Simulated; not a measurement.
# Hg2F2, r2SCAN: a self-consistent calculation at fixed positions

Program: an electronic-structure code (development build), plane waves with its own PAW datasets. The cell is strained, with displaced atoms. It was generated, and needn't be a real material.

## Input

Lengths are in Å, energies in eV and positions fractional. Keys for the starting density, mixing and convergence are left out.

```yaml
crystal:
  lattice:
    - [-0.000727, 3.687926, 0.007548]
    - [3.658137, -0.000727, -0.013327]
    - [1.84855, 1.83236, -5.415297]
  atoms:
    - { symbol: Hg, position: [0.151268, 0.127362, 0.752991] }
    - { symbol: Hg, position: [0.899691, 0.891497, 0.212306] }
    - { symbol: F, position: [0.287316, 0.314517, 0.358869] }
    - { symbol: F, position: [0.719672, 0.718282, 0.620621] }
kpoints:
  mp_grid: { grid: [5, 5, 4], shift: [0.5, 0.5, 0.5] }
magnetization:
  spin_polarized: false
scf:
  occupations: { method: gaussian, width: 0.0378 }
  lower_state_search: "off"
hamiltonian:
  pseudopotentials: { kind: paw }
  xc: r2scan
basis:
  ecutwfc: 500
```

## Result

- Free energy: -29274.6835 eV per cell, -7318.6709 eV per atom (its zero depends on the PAW datasets)
- Energy extrapolated to zero smearing: -29274.6835 eV per cell
- Valence electrons: 54
- k-points at the start of the run: 50
- Spin: not polarised

Electrons near each atom are the smooth valence density's integral over a sphere (radii in Å: Hg 1.40, F 0.96). The spheres may overlap, only waves up to 11 Å⁻¹ are summed, and the values aren't ionic charges.

| Atom | Electrons |
|---|---|
| Hg 1 | 18.54 |
| Hg 2 | 18.52 |
| F 3 | 6.69 |
| F 4 | 6.68 |

Long-wave Fourier components of the smooth valence density, as its integral over the cell times exp(-iG·r), in electrons:

| h k l | d, Å | Re | Im |
|---|---|---|---|
| 0 0 1 | 5.412 | -4.41 | -0.08 |
| 1 0 0 | 3.495 | 17.0 | -3.07 |
| 1 0 1 | 3.486 | 15.4 | -1.42 |
| 0 1 1 | 3.473 | 15.4 | 1.27 |
| 0 1 0 | 3.458 | 17.0 | -0.85 |
| 0 0 2 | 2.706 | -22.2 | -4.87 |
| 1 -1 0 | 2.598 | 31.8 | -1.39 |
| 1 1 1 | 2.597 | 31.3 | -2.99 |
| 1 0 -1 | 2.584 | -4.18 | 2.78 |
| 0 1 2 | 2.578 | -1.71 | -1.58 |
| 1 0 2 | 2.574 | -0.79 | 0.44 |
| 0 1 -1 | 2.559 | -3.21 | 0.56 |
| 1 -1 -1 | 2.349 | -5.29 | -0.46 |
| 1 1 2 | 2.343 | 0.35 | -0.02 |

This state isn't known to be the ground state.
